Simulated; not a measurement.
# Pb2Ti2O6, PBE +U: a self-consistent calculation at fixed positions

Program: an electronic-structure code (development build), plane waves with its own PAW datasets. The cell matches entry 2107524 of the Crystallography Open Database, at 1.021 times its volume per atom.

## Input

Lengths are in Å, energies in eV and positions fractional. Keys for the starting density, mixing and convergence are left out.

```yaml
crystal:
  lattice:
    - [3.94860858, 3.94860858, 0.0]
    - [0.0, 3.94860858, 4.1312812]
    - [3.94860858, 0.0, 4.1312812]
  atoms:
    - { symbol: Pb, position: [0.0, 0.0, 0.0] }
    - { symbol: Pb, position: [0.5, 0.5, 0.5] }
    - { symbol: Ti, position: [0.23375, 0.26625, 0.26625] }
    - { symbol: Ti, position: [0.73375, 0.76625, 0.76625] }
    - { symbol: O, position: [0.452, 0.048, 0.048] }
    - { symbol: O, position: [0.952, 0.548, 0.548] }
    - { symbol: O, position: [0.452, 0.548, 0.048] }
    - { symbol: O, position: [0.952, 0.048, 0.548] }
    - { symbol: O, position: [0.452, 0.048, 0.548] }
    - { symbol: O, position: [0.952, 0.548, 0.048] }
kpoints:
  mp_grid: { grid: [4, 4, 4], shift: [0.0, 0.0, 0.0] }
magnetization:
  spin_polarized: true
scf:
  occupations: { method: tetrahedron }
hamiltonian:
  pseudopotentials: { kind: paw }
  xc: pbe
  hubbard: { projectors: atomic, sites: [{ species: Ti, l: d, u_eff: 2.39 }] }
basis:
  ecutwfc: 420
```

## Result

- Free energy: -32219.4374 eV per cell, -3221.9437 eV per atom (its zero depends on the PAW datasets)
- Valence electrons: 88
- k-points at the start of the run: 13
- Spin: collinear, with every site's spin moment under 0.01 μB

Electrons near each atom are the smooth valence density's integral over a sphere (radii in Å: Pb 1.40, Ti 1.40, O 0.95). The spheres may overlap, only waves up to 11 Å⁻¹ are summed, and the values aren't ionic charges.

| Atom | Electrons |
|---|---|
| Pb 1 | 11.80 |
| Pb 2 | 11.80 |
| Ti 3 | 11.84 |
| Ti 4 | 11.84 |
| O 5 | 5.68 |
| O 6 | 5.68 |
| O 7 | 5.69 |
| O 8 | 5.69 |
| O 9 | 5.69 |
| O 10 | 5.69 |

Long-wave Fourier components of the smooth valence density, as its integral over the cell times exp(-iG·r), in electrons:

| h k l | d, Å | Re | Im |
|---|---|---|---|
| 0 1 1 | 4.131 | -6.52 | 9.36 |
| 1 0 1 | 3.949 | -8.65 | 0.00 |
| 1 1 0 | 3.949 | -8.65 | 0.00 |
| 1 -1 0 | 2.854 | 20.4 | -2.17 |
| 1 1 2 | 2.854 | 20.4 | 2.17 |
| 1 2 1 | 2.854 | 20.4 | 2.17 |
| 1 0 -1 | 2.854 | 20.4 | -2.17 |
| 0 1 -1 | 2.792 | 18.6 | 0.00 |
| 2 1 1 | 2.792 | 18.6 | 0.00 |
| 0 2 0 | 2.313 | 17.7 | -10.2 |
| 2 2 2 | 2.313 | 17.7 | -10.2 |
| 2 0 0 | 2.313 | 17.7 | 10.2 |
| 0 0 2 | 2.313 | 17.7 | -10.2 |
| 0 2 2 | 2.066 | 24.9 | -21.8 |

This state isn't known to be the ground state.
